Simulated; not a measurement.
# Pt3La, PBE: a self-consistent calculation at fixed positions

Program: an electronic-structure code (development build), plane waves with its own PAW datasets. The cell is strained, with displaced atoms. It was generated, and needn't be a real material.

## Input

Lengths are in Å, energies in eV and positions fractional. Keys for the starting density, mixing and convergence are left out.

```yaml
crystal:
  lattice:
    - [4.035005, -0.008311, 0.012989]
    - [-0.008311, 4.147934, -0.043096]
    - [0.012989, -0.043096, 4.113057]
  atoms:
    - { symbol: Pt, position: [0.964776, 0.509391, 0.51734] }
    - { symbol: Pt, position: [0.463546, 0.001134, 0.532194] }
    - { symbol: Pt, position: [0.463708, 0.512911, 0.952948] }
    - { symbol: La, position: [0.984694, 0.019146, 0.039595] }
kpoints:
  mp_grid: { grid: [5, 4, 5], shift: [0.5, 0.5, 0.5] }
magnetization:
  spin_polarized: false
scf:
  occupations: { method: fermi_dirac, width: 0.0434 }
  lower_state_search: "off"
hamiltonian:
  pseudopotentials: { kind: paw }
  xc: pbe
basis:
  ecutwfc: 420
```

## Result

- Free energy: -43821.6286 eV per cell, -10955.4072 eV per atom (its zero depends on the PAW datasets)
- Energy extrapolated to zero smearing: -43821.6157 eV per cell
- Valence electrons: 65
- k-points at the start of the run: 50
- Spin: not polarised

Electrons near each atom are the smooth valence density's integral over a sphere (radii in Å: Pt 1.40, La 1.40). The spheres may overlap, only waves up to 11 Å⁻¹ are summed, and the values aren't ionic charges.

| Atom | Electrons |
|---|---|
| Pt 1 | 17.12 |
| Pt 2 | 17.15 |
| Pt 3 | 17.16 |
| La 4 | 8.64 |

Long-wave Fourier components of the smooth valence density, as its integral over the cell times exp(-iG·r), in electrons:

| h k l | d, Å | Re | Im |
|---|---|---|---|
| 0 1 0 | 4.147 | -7.33 | 1.05 |
| 0 0 1 | 4.112 | -7.77 | 6.63 |
| 1 0 0 | 4.035 | -6.99 | -2.57 |
| 0 1 -1 | 2.951 | -5.87 | 2.89 |
| 1 -1 0 | 2.898 | -6.60 | -1.36 |
| 0 1 1 | 2.890 | -6.65 | -3.15 |
| 1 0 1 | 2.889 | -5.27 | -6.71 |
| 1 1 0 | 2.886 | -6.43 | -2.56 |
| 1 0 -1 | 2.871 | -7.27 | 2.93 |
| 1 -1 1 | 2.390 | 26.0 | 6.41 |
| 1 1 -1 | 2.374 | 26.2 | 4.97 |
| 1 1 1 | 2.352 | 26.1 | 3.49 |
| 1 -1 -1 | 2.348 | 25.3 | 7.75 |
| 0 2 0 | 2.074 | 21.7 | -2.35 |

This state isn't known to be the ground state.
